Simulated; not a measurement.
# La4O4I4, PBE: a self-consistent calculation at fixed positions

Program: an electronic-structure code (development build), plane waves with its own PAW datasets. The cell is a slab in vacuum. It was generated, and needn't be a real material.

## Input

Lengths are in Å, energies in eV and positions fractional. Keys for the starting density, mixing and convergence are left out.

```yaml
crystal:
  lattice:
    - [9.793227, 0.0, 0.0]
    - [-0.000196, 4.048078, 0.0]
    - [0.0, 0.0, 19.380019]
  atoms:
    - { symbol: La, position: [0.102819, 0.977954, 0.0405] }
    - { symbol: La, position: [0.928403, 0.99224, 0.233083] }
    - { symbol: La, position: [0.788215, 0.500159, 0.085784] }
    - { symbol: La, position: [0.627002, 0.505636, 0.277603] }
    - { symbol: O, position: [0.888061, 0.978987, 0.111388] }
    - { symbol: O, position: [0.7262, 0.990189, 0.30317] }
    - { symbol: O, position: [0.990887, 0.454932, 0.008923] }
    - { symbol: O, position: [0.813989, 0.507484, 0.204484] }
    - { symbol: I, position: [0.539536, 0.001541, 0.144266] }
    - { symbol: I, position: [0.365155, 0.011703, 0.328038] }
    - { symbol: I, position: [0.17539, 0.508241, 0.173054] }
    - { symbol: I, position: [0.019193, 0.482854, 0.363827] }
kpoints:
  mp_grid: { grid: [2, 5, 1], shift: [0.0, 0.0, 0.0] }
magnetization:
  spin_polarized: false
scf:
  occupations: { method: fermi_dirac }
  lower_state_search: "off"
hamiltonian:
  pseudopotentials: { kind: paw }
  xc: pbe
basis:
  ecutwfc: 420
```

## Result

- Free energy: -57340.6622 eV per cell, -4778.3885 eV per atom (its zero depends on the PAW datasets)
- Energy extrapolated to zero smearing: -57340.6152 eV per cell
- Valence electrons: 136
- k-points at the start of the run: 6
- Spin: not polarised

Electrons near each atom are the smooth valence density's integral over a sphere (radii in Å: La 1.40, O 0.95, I 1.40). The spheres may overlap, only waves up to 11 Å⁻¹ are summed, and the values aren't ionic charges.

| Atom | Electrons |
|---|---|
| La 1 | 8.21 |
| La 2 | 8.29 |
| La 3 | 8.35 |
| La 4 | 8.31 |
| O 5 | 5.71 |
| O 6 | 5.65 |
| O 7 | 5.60 |
| O 8 | 5.73 |
| I 9 | 15.16 |
| I 10 | 15.10 |
| I 11 | 15.14 |
| I 12 | 15.09 |

Long-wave Fourier components of the smooth valence density, as its integral over the cell times exp(-iG·r), in electrons:

| h k l | d, Å | Re | Im |
|---|---|---|---|
| 0 0 1 | 19.380 | 27.9 | -100 |
| 1 0 0 | 9.793 | 21.0 | 5.90 |
| 0 0 2 | 9.690 | -32.6 | -17.6 |
| 1 0 1 | 8.741 | 15.8 | 0.82 |
| 1 0 -1 | 8.741 | 4.21 | 13.8 |
| 1 0 2 | 6.888 | 24.0 | -5.06 |
| 1 0 -2 | 6.888 | 3.17 | -4.34 |
| 0 0 3 | 6.460 | 9.38 | -9.19 |
| 1 0 3 | 5.393 | 5.45 | -15.4 |
| 1 0 -3 | 5.393 | 13.1 | 4.60 |
| 2 0 0 | 4.897 | 13.1 | -3.60 |
| 0 0 4 | 4.845 | -20.2 | -14.5 |
| 2 0 1 | 4.747 | -0.97 | -13.2 |
| 2 0 -1 | 4.747 | 0.82 | -4.36 |

This state isn't known to be the ground state.
